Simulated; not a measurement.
# Pd2Sc2O4, PBE: a self-consistent calculation at fixed positions

Program: an electronic-structure code (development build), plane waves with its own PAW datasets. The cell is a known structure type with other elements put in, then strained and with its atoms displaced. It was generated, and needn't be a real material.

## Input

Lengths are in Å, energies in eV and positions fractional. Keys for the starting density, mixing and convergence are left out.

```yaml
crystal:
  lattice:
    - [1.650644, 2.863498, -0.00621]
    - [-1.648958, 2.862524, 0.003922]
    - [-0.035934, -0.004685, 11.688661]
  atoms:
    - { symbol: Pd, position: [0.334925, 0.357953, 0.250693] }
    - { symbol: Pd, position: [0.62521, 0.679818, 0.753402] }
    - { symbol: Sc, position: [0.995075, 0.015858, 0.000121] }
    - { symbol: Sc, position: [0.007421, 0.01043, 0.500015] }
    - { symbol: O, position: [0.345015, 0.326544, 0.090369] }
    - { symbol: O, position: [0.657761, 0.678552, 0.596098] }
    - { symbol: O, position: [0.321619, 0.352076, 0.407437] }
    - { symbol: O, position: [0.673685, 0.665719, 0.918245] }
kpoints:
  mp_grid: { grid: [6, 6, 2], shift: [0.0, 0.0, 0.5] }
magnetization:
  spin_polarized: false
scf:
  occupations: { method: fermi_dirac }
  lower_state_search: "off"
hamiltonian:
  pseudopotentials: { kind: paw }
  xc: pbe
basis:
  ecutwfc: 420
```

## Result

- Free energy: -20493.7775 eV per cell, -2561.7222 eV per atom (its zero depends on the PAW datasets)
- Energy extrapolated to zero smearing: -20493.7505 eV per cell
- Valence electrons: 82
- k-points at the start of the run: 36
- Spin: not polarised

Electrons near each atom are the smooth valence density's integral over a sphere (radii in Å: Pd 1.40, Sc 1.40, O 0.95). The spheres may overlap, only waves up to 11 Å⁻¹ are summed, and the values aren't ionic charges.

| Atom | Electrons |
|---|---|
| Pd 1 | 17.68 |
| Pd 2 | 17.57 |
| Sc 3 | 9.88 |
| Sc 4 | 9.73 |
| O 5 | 5.77 |
| O 6 | 5.77 |
| O 7 | 5.79 |
| O 8 | 5.77 |

Long-wave Fourier components of the smooth valence density, as its integral over the cell times exp(-iG·r), in electrons:

| h k l | d, Å | Re | Im |
|---|---|---|---|
| 0 0 1 | 11.688 | 0.64 | -0.18 |
| 0 0 2 | 5.844 | -4.01 | 0.41 |
| 0 0 3 | 3.896 | 0.89 | -0.03 |
| 0 0 4 | 2.922 | 24.1 | -0.41 |
| 1 1 0 | 2.863 | -4.32 | -0.86 |
| 1 0 0 | 2.860 | -10.2 | -1.81 |
| 0 1 0 | 2.858 | -8.43 | 0.74 |
| 1 0 -1 | 2.781 | 24.4 | 3.40 |
| 1 1 -1 | 2.781 | -28.5 | -0.08 |
| 1 1 1 | 2.780 | 28.0 | -0.21 |
| 0 1 1 | 2.780 | -26.1 | 2.28 |
| 1 0 1 | 2.774 | -25.2 | -0.85 |
| 0 1 -1 | 2.773 | 26.1 | -2.75 |
| 1 0 -2 | 2.574 | 19.6 | 1.10 |

This state isn't known to be the ground state.
